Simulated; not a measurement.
# NdRh2Ge2, PBE: a self-consistent calculation at fixed positions

Program: an electronic-structure code (development build), plane waves with its own PAW datasets. The cell is strained, with displaced atoms. It was generated, and needn't be a real material.

## Input

Lengths are in Å, energies in eV and positions fractional. Keys for the starting density, mixing and convergence are left out.

```yaml
crystal:
  lattice:
    - [-0.001774, 4.215673, 0.012167]
    - [4.211191, -0.001774, -0.000497]
    - [2.105329, 2.091769, -5.237418]
  atoms:
    - { symbol: Nd, position: [0.960468, 0.001916, 0.004038] }
    - { symbol: Rh, position: [0.735642, 0.21987, 0.513355] }
    - { symbol: Rh, position: [0.30455, 0.778765, 0.490101] }
    - { symbol: Ge, position: [0.413438, 0.37421, 0.249288] }
    - { symbol: Ge, position: [0.561184, 0.605934, 0.736219] }
kpoints:
  mp_grid: { grid: [5, 5, 4], shift: [0.0, 0.5, 0.5] }
magnetization:
  spin_polarized: false
scf:
  occupations: { method: fermi_dirac }
  lower_state_search: "off"
hamiltonian:
  pseudopotentials: { kind: paw }
  xc: pbe
basis:
  ecutwfc: 420
```

## Result

- Free energy: -28727.7769 eV per cell, -5745.5554 eV per atom (its zero depends on the PAW datasets)
- Energy extrapolated to zero smearing: -28727.4465 eV per cell
- Valence electrons: 76
- k-points at the start of the run: 50
- Spin: not polarised

Electrons near each atom are the smooth valence density's integral over a sphere (radii in Å: Nd 1.40, Rh 1.40, Ge 1.40). The spheres may overlap, only waves up to 11 Å⁻¹ are summed, and the values aren't ionic charges.

| Atom | Electrons |
|---|---|
| Nd 1 | 11.48 |
| Rh 2 | 16.43 |
| Rh 3 | 16.69 |
| Ge 4 | 13.36 |
| Ge 5 | 13.77 |

Long-wave Fourier components of the smooth valence density, as its integral over the cell times exp(-iG·r), in electrons:

| h k l | d, Å | Re | Im |
|---|---|---|---|
| 0 0 1 | 5.243 | -19.4 | 0.00 |
| 1 0 0 | 3.919 | -16.8 | 1.28 |
| 0 1 1 | 3.908 | -8.15 | -1.82 |
| 0 1 0 | 3.908 | -3.05 | -1.12 |
| 1 0 1 | 3.904 | 3.11 | 0.31 |
| 1 -1 0 | 2.981 | 3.64 | 4.79 |
| 1 1 1 | 2.978 | 3.55 | 7.34 |
| 1 0 -1 | 2.699 | 19.7 | 1.20 |
| 0 1 2 | 2.690 | 20.6 | 1.86 |
| 0 1 -1 | 2.689 | 13.2 | 0.18 |
| 1 0 2 | 2.683 | 20.6 | 4.16 |
| 0 0 2 | 2.622 | 6.22 | -2.34 |
| 1 -1 -1 | 2.596 | 27.4 | -0.85 |
| 1 1 0 | 2.594 | 28.6 | 0.04 |

This state isn't known to be the ground state.
